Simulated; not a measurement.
# Nd2Fe4, PBE: a self-consistent calculation at fixed positions

Program: an electronic-structure code (development build), plane waves with its own PAW datasets. The cell is a known structure type with other elements put in, then strained and with its atoms displaced. It was generated, and needn't be a real material.

## Input

Lengths are in Å, energies in eV and positions fractional. Keys for the starting density, mixing and convergence are left out.

```yaml
crystal:
  lattice:
    - [-0.00253, 3.736427, 3.737354]
    - [3.733905, -0.000369, 3.735193]
    - [3.73516, 3.73552, -0.001623]
  atoms:
    - { symbol: Nd, position: [0.030754, 0.992506, 0.972104] }
    - { symbol: Nd, position: [0.238829, 0.244429, 0.240785] }
    - { symbol: Fe, position: [0.638686, 0.621898, 0.641036] }
    - { symbol: Fe, position: [0.160457, 0.619897, 0.639323] }
    - { symbol: Fe, position: [0.645134, 0.617631, 0.127327] }
    - { symbol: Fe, position: [0.612694, 0.119773, 0.614156] }
kpoints:
  mp_grid: { grid: [4, 4, 4], shift: [0.0, 0.0, 0.0] }
magnetization:
  spin_polarized: false
scf:
  occupations: { method: fermi_dirac }
  lower_state_search: "off"
hamiltonian:
  pseudopotentials: { kind: paw }
  xc: pbe
basis:
  ecutwfc: 420
```

## Result

- Free energy: -32580.0599 eV per cell, -5430.0100 eV per atom (its zero depends on the PAW datasets)
- Energy extrapolated to zero smearing: -32579.5205 eV per cell
- Valence electrons: 92
- k-points at the start of the run: 36
- Spin: not polarised

Electrons near each atom are the smooth valence density's integral over a sphere (radii in Å: Nd 1.40, Fe 1.40). The spheres may overlap, only waves up to 11 Å⁻¹ are summed, and the values aren't ionic charges.

| Atom | Electrons |
|---|---|
| Nd 1 | 11.71 |
| Nd 2 | 11.70 |
| Fe 3 | 15.62 |
| Fe 4 | 15.65 |
| Fe 5 | 15.60 |
| Fe 6 | 15.63 |

Long-wave Fourier components of the smooth valence density, as the integral over the cell of the density times exp(-iG·r), in electrons:

| h k l | d, Å | Re | Im |
|---|---|---|---|
| 1 0 0 | 4.316 | -10.1 | 7.15 |
| 0 0 1 | 4.315 | -8.13 | 12.3 |
| 0 1 0 | 4.313 | -9.96 | 9.49 |
| 1 1 1 | 4.313 | -11.1 | -8.82 |
| 1 1 0 | 3.737 | -0.91 | -2.35 |
| 1 0 1 | 3.736 | 5.31 | -1.61 |
| 0 1 1 | 3.736 | -3.66 | 1.06 |
| 1 0 -1 | 2.643 | 10.6 | 0.96 |
| 2 1 1 | 2.642 | 11.6 | 8.51 |
| 1 -1 0 | 2.642 | 10.8 | -1.82 |
| 0 1 -1 | 2.642 | 10.6 | 1.45 |
| 1 1 2 | 2.641 | 9.95 | 5.01 |
| 1 2 1 | 2.641 | 10.7 | -2.27 |
| 2 1 0 | 2.254 | 21.9 | 8.96 |

This state isn't known to be the ground state. Spin polarisation was switched off, and a magnetic state may lie much lower.
